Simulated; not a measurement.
# Te6Ta3, a composed functional: a self-consistent calculation at fixed positions

Program: an electronic-structure code (development build), plane waves with its own PAW datasets. The cell is strained, with displaced atoms. It was generated, and needn't be a real material.

## Input

Lengths are in Å, energies in eV and positions fractional. Keys for the starting density, mixing and convergence are left out.

```yaml
crystal:
  lattice:
    - [0.06121, 3.473988, -0.089975]
    - [3.274701, -1.850377, 6.635024]
    - [6.528329, 0.27525, -6.399921]
  atoms:
    - { symbol: Te, position: [0.035619, 0.944486, 0.680303] }
    - { symbol: Te, position: [0.117484, 0.045517, 0.358739] }
    - { symbol: Ta, position: [0.616817, 0.288918, 0.301519] }
    - { symbol: Ta, position: [0.430374, 0.739215, 0.742019] }
    - { symbol: Te, position: [0.387204, 0.606548, 0.388099] }
    - { symbol: Te, position: [0.668587, 0.405322, 0.626719] }
    - { symbol: Ta, position: [0.955238, 0.993274, 0.982494] }
    - { symbol: Te, position: [0.622196, 0.292964, 0.985694] }
    - { symbol: Te, position: [0.379903, 0.66854, 0.995098] }
kpoints:
  mp_grid: { grid: [5, 3, 2], shift: [0.0, 0.0, 0.5] }
magnetization:
  spin_polarized: false
scf:
  occupations: { method: fermi_dirac }
  lower_state_search: "off"
hamiltonian:
  pseudopotentials: { kind: paw }
  xc: { exchange: slater, correlation: none }
basis:
  ecutwfc: 420
```

## Result

- Free energy: -68578.5526 eV per cell, -7619.8392 eV per atom (its zero depends on the PAW datasets)
- Energy extrapolated to zero smearing: -68578.4865 eV per cell
- Valence electrons: 135
- k-points at the start of the run: 15
- Spin: not polarised

Electrons near each atom are the smooth valence density's integral over a sphere (radii in Å: Te 1.40, Ta 1.40). The spheres may overlap, only waves up to 11 Å⁻¹ are summed, and the values aren't ionic charges.

| Atom | Electrons |
|---|---|
| Te 1 | 14.54 |
| Te 2 | 14.31 |
| Ta 3 | 11.38 |
| Ta 4 | 11.67 |
| Te 5 | 14.17 |
| Te 6 | 14.16 |
| Ta 7 | 11.20 |
| Te 8 | 14.20 |
| Te 9 | 14.24 |

Long-wave Fourier components of the smooth valence density, as the integral over the cell of the density times exp(-iG·r), in electrons:

| h k l | d, Å | Re | Im |
|---|---|---|---|
| 0 0 1 | 8.695 | -0.32 | 6.66 |
| 0 1 0 | 7.019 | 1.05 | 1.22 |
| 0 1 -1 | 6.518 | 20.2 | -1.40 |
| 0 1 1 | 4.794 | -11.3 | 3.68 |
| 0 0 2 | 4.348 | 7.80 | 11.9 |
| 0 1 -2 | 4.334 | -8.69 | -6.33 |
| 0 2 -1 | 3.665 | 2.19 | -2.75 |
| 0 2 0 | 3.510 | 1.88 | 0.29 |
| 1 -1 0 | 3.378 | 12.7 | -7.07 |
| 1 0 0 | 3.358 | -15.3 | -2.92 |
| 1 -1 1 | 3.291 | -6.75 | 8.67 |
| 0 1 2 | 3.276 | -8.18 | -0.04 |
| 0 2 -2 | 3.259 | -27.5 | -6.96 |
| 1 0 -1 | 3.154 | 1.50 | 1.70 |

This state isn't known to be the ground state.
